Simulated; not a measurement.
# B12C3, revPBE: a self-consistent calculation at fixed positions

Program: an electronic-structure code (development build), plane waves with its own PAW datasets. The cell is disordered. It was generated, and needn't be a real material.

## Input

Lengths are in Å, energies in eV and positions fractional. Keys for the starting density, mixing and convergence are left out.

```yaml
crystal:
  lattice:
    - [5.889068, 1.584651, -0.40371]
    - [-0.185199, 4.051035, 0.807763]
    - [-0.109043, -1.249536, 4.570976]
  atoms:
    - { symbol: B, position: [0.929262, 0.197615, 0.519824] }
    - { symbol: B, position: [0.212422, 0.061885, 0.34385] }
    - { symbol: B, position: [0.518942, 0.094718, 0.621212] }
    - { symbol: B, position: [0.062137, 0.628814, 0.937486] }
    - { symbol: B, position: [0.646205, 0.49526, 0.606377] }
    - { symbol: B, position: [0.223271, 0.213998, 0.757669] }
    - { symbol: C, position: [0.831286, 0.787345, 0.52082] }
    - { symbol: C, position: [0.420515, 0.798649, 0.105247] }
    - { symbol: B, position: [0.735744, 0.829879, 0.907426] }
    - { symbol: B, position: [0.34174, 0.3746, 0.14584] }
    - { symbol: B, position: [0.129959, 0.557642, 0.446265] }
    - { symbol: B, position: [0.969067, 0.118771, 0.939715] }
    - { symbol: B, position: [0.63685, 0.088317, 0.249833] }
    - { symbol: B, position: [0.831475, 0.481745, 0.18945] }
    - { symbol: C, position: [0.361104, 0.74837, 0.699138] }
kpoints:
  mp_grid: { grid: [3, 5, 4], shift: [0.0, 0.5, 0.0] }
magnetization:
  spin_polarized: false
scf:
  occupations: { method: fermi_dirac }
  lower_state_search: "off"
hamiltonian:
  pseudopotentials: { kind: paw }
  xc: revpbe
basis:
  ecutwfc: 420
```

## Result

- Free energy: -2611.7310 eV per cell, -174.1154 eV per atom (its zero depends on the PAW datasets)
- Energy extrapolated to zero smearing: -2611.6649 eV per cell
- Valence electrons: 48
- k-points at the start of the run: 31
- Spin: not polarised

Electrons near each atom are the smooth valence density's integral over a sphere (radii in Å: B 1.15, C 1.06). The spheres may overlap, only waves up to 11 Å⁻¹ are summed, and the values aren't ionic charges.

| Atom | Electrons |
|---|---|
| B 1 | 2.96 |
| B 2 | 2.79 |
| B 3 | 2.82 |
| B 4 | 2.67 |
| B 5 | 2.72 |
| B 6 | 2.99 |
| C 7 | 3.74 |
| C 8 | 3.50 |
| B 9 | 2.93 |
| B 10 | 2.82 |
| B 11 | 2.75 |
| B 12 | 2.76 |
| B 13 | 2.80 |
| B 14 | 2.76 |
| C 15 | 3.60 |

Long-wave Fourier components of the smooth valence density, as its integral over the cell times exp(-iG·r), in electrons:

| h k l | d, Å | Re | Im |
|---|---|---|---|
| 1 0 0 | 5.929 | 0.03 | -0.64 |
| 0 0 1 | 4.680 | -2.11 | 1.16 |
| 0 1 0 | 4.050 | 1.65 | 2.72 |
| 1 0 -1 | 3.961 | -1.21 | -2.03 |
| 1 1 0 | 3.686 | -2.83 | -1.47 |
| 1 0 1 | 3.441 | -0.49 | -1.60 |
| 0 1 -1 | 3.124 | 1.51 | 0.27 |
| 1 1 -1 | 3.090 | -0.14 | -1.64 |
| 1 -1 0 | 3.082 | -0.83 | 2.48 |
| 0 1 1 | 3.004 | -1.68 | 1.24 |
| 2 0 0 | 2.964 | -1.57 | 3.54 |
| 1 1 1 | 2.734 | 0.68 | -0.21 |
| 2 0 -1 | 2.685 | 1.41 | 0.52 |
| 2 1 0 | 2.643 | -2.56 | -0.33 |

This state isn't known to be the ground state.
